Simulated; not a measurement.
# Sr2S2Cu2F2, a composed functional: a self-consistent calculation at fixed positions

Program: an electronic-structure code (development build), plane waves with its own PAW datasets. The cell matches entry 1528746 of the Crystallography Open Database, at 1.018 times its volume per atom.

## Input

Lengths are in Å, energies in eV and positions fractional. Keys for the starting density, mixing and convergence are left out.

```yaml
crystal:
  lattice:
    - [3.97948231, 0.0, 0.0]
    - [0.0, 3.97948231, 0.0]
    - [0.0, 0.0, 8.71039872]
  atoms:
    - { symbol: Sr, position: [0.25, 0.25, 0.1677], spin: 0.0 }
    - { symbol: Sr, position: [0.75, 0.75, 0.8323], spin: 0.0 }
    - { symbol: S, position: [0.25, 0.25, 0.6648], spin: 0.0 }
    - { symbol: S, position: [0.75, 0.75, 0.3352], spin: 0.0 }
    - { symbol: Cu, position: [0.25, 0.75, 0.0], spin: 1.0 }
    - { symbol: Cu, position: [0.75, 0.25, 0.0], spin: -1.0 }
    - { symbol: F, position: [0.25, 0.75, 0.5], spin: 0.0 }
    - { symbol: F, position: [0.75, 0.25, 0.5], spin: 0.0 }
kpoints:
  mp_grid: { grid: [5, 5, 2], shift: [0.0, 0.0, 0.5] }
magnetization:
  spin_polarized: true
scf:
  occupations: { method: fermi_dirac }
hamiltonian:
  pseudopotentials: { kind: paw }
  xc: { exchange: r2scan, correlation: pbesol }
basis:
  ecutwfc: 500
```

## Result

- Free energy: -23826.4018 eV per cell, -2978.3002 eV per atom (its zero depends on the PAW datasets)
- Energy extrapolated to zero smearing: -23826.3344 eV per cell
- Valence electrons: 84
- k-points at the start of the run: 6
- Spin: collinear
- Total spin moment of the cell: about -3.7 μB

Electrons near each atom are the smooth valence density's integral over a sphere (radii in Å: Sr 1.40, S 1.32, Cu 1.40, F 0.96). The spheres may overlap, only waves up to 11 Å⁻¹ are summed, and the values aren't ionic charges. The spin moments are the program's own, from other spheres that don't overlap.

| Atom | Electrons | Spin moment, μB |
|---|---|---|
| Sr 1 | 8.40 | -0.02 |
| Sr 2 | 8.40 | -0.02 |
| S 3 | 4.94 | -0.90 |
| S 4 | 4.94 | -0.90 |
| Cu 5 | 18.78 | -0.07 |
| Cu 6 | 18.78 | -0.07 |
| F 7 | 6.58 | -0.46 |
| F 8 | 6.58 | -0.46 |

Long-wave Fourier components of the smooth valence density, as its integral over the cell times exp(-iG·r), in electrons:

| h k l | d, Å | Re | Im |
|---|---|---|---|
| 0 0 1 | 8.710 | 26.1 | 0.00 |
| 0 0 2 | 4.355 | 35.2 | 0.00 |
| 0 1 1 | 3.620 | -3.94 | 0.00 |
| 0 1 -1 | 3.620 | 3.94 | 0.00 |
| 1 0 1 | 3.620 | -3.94 | 0.00 |
| 1 0 -1 | 3.620 | 3.94 | 0.00 |
| 0 1 2 | 2.938 | -12.0 | 0.00 |
| 0 1 -2 | 2.938 | 12.0 | 0.00 |
| 1 0 2 | 2.938 | -12.0 | 0.00 |
| 1 0 -2 | 2.938 | 12.0 | 0.00 |
| 0 0 3 | 2.904 | 14.0 | 0.00 |
| 1 1 0 | 2.814 | 25.9 | 0.00 |
| 1 -1 0 | 2.814 | -25.9 | 0.00 |
| 1 1 1 | 2.678 | 15.4 | 0.00 |

This state isn't known to be the ground state.
